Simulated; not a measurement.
# P2Cl2Ba4, r2SCAN: a self-consistent calculation at fixed positions

Program: an electronic-structure code (development build), plane waves with its own PAW datasets. The cell is disordered. It was generated, and needn't be a real material.

## Input

Lengths are in Å, energies in eV and positions fractional. Keys for the starting density, mixing and convergence are left out.

```yaml
crystal:
  lattice:
    - [7.192658, -0.806221, 0.597506]
    - [-0.757665, 6.682936, 2.486776]
    - [-0.955786, -0.474173, 5.800698]
  atoms:
    - { symbol: P, position: [0.686079, 0.360333, 0.928883] }
    - { symbol: P, position: [0.160719, 0.115135, 0.563291] }
    - { symbol: Cl, position: [0.914381, 0.922711, 0.36457] }
    - { symbol: Cl, position: [0.110873, 0.67061, 0.051316] }
    - { symbol: Ba, position: [0.286435, 0.10428, 0.07923] }
    - { symbol: Ba, position: [0.570978, 0.62096, 0.243724] }
    - { symbol: Ba, position: [0.044018, 0.510307, 0.601122] }
    - { symbol: Ba, position: [0.610155, 0.028318, 0.638356] }
kpoints:
  mp_grid: { grid: [3, 3, 3], shift: [0.5, 0.5, 0.5] }
magnetization:
  spin_polarized: false
scf:
  occupations: { method: fermi_dirac }
  lower_state_search: "off"
hamiltonian:
  pseudopotentials: { kind: paw }
  xc: r2scan
basis:
  ecutwfc: 500
```

## Result

- Free energy: -27552.5088 eV per cell, -3444.0636 eV per atom (its zero depends on the PAW datasets)
- Energy extrapolated to zero smearing: -27552.4360 eV per cell
- Valence electrons: 64
- k-points at the start of the run: 14
- Spin: not polarised

Electrons near each atom are the smooth valence density's integral over a sphere (radii in Å: P 1.39, Cl 1.28, Ba 1.40). The spheres may overlap, only waves up to 11 Å⁻¹ are summed, and the values aren't ionic charges.

| Atom | Electrons |
|---|---|
| P 1 | 4.26 |
| P 2 | 4.35 |
| Cl 3 | 6.27 |
| Cl 4 | 6.22 |
| Ba 5 | 7.41 |
| Ba 6 | 7.34 |
| Ba 7 | 7.35 |
| Ba 8 | 7.34 |

Long-wave Fourier components of the smooth valence density, as its integral over the cell times exp(-iG·r), in electrons:

| h k l | d, Å | Re | Im |
|---|---|---|---|
| 1 0 0 | 7.143 | 3.48 | -1.95 |
| 0 1 0 | 6.781 | 3.38 | 1.64 |
| 0 0 1 | 5.655 | -1.97 | -3.71 |
| 1 -1 0 | 5.387 | -0.91 | -5.99 |
| 0 1 1 | 5.088 | 3.81 | 0.13 |
| 1 1 0 | 4.553 | -5.33 | 2.63 |
| 1 0 -1 | 4.480 | -3.52 | -6.54 |
| 1 -1 -1 | 4.458 | -0.20 | 4.22 |
| 1 0 1 | 4.389 | -6.17 | -4.18 |
| 1 1 1 | 3.888 | 1.03 | -9.34 |
| 0 1 -1 | 3.852 | -11.4 | -0.05 |
| 2 0 0 | 3.571 | 3.30 | -12.8 |
| 1 -1 1 | 3.510 | -3.90 | -20.6 |
| 2 -1 0 | 3.402 | -8.34 | -0.81 |

This state isn't known to be the ground state.
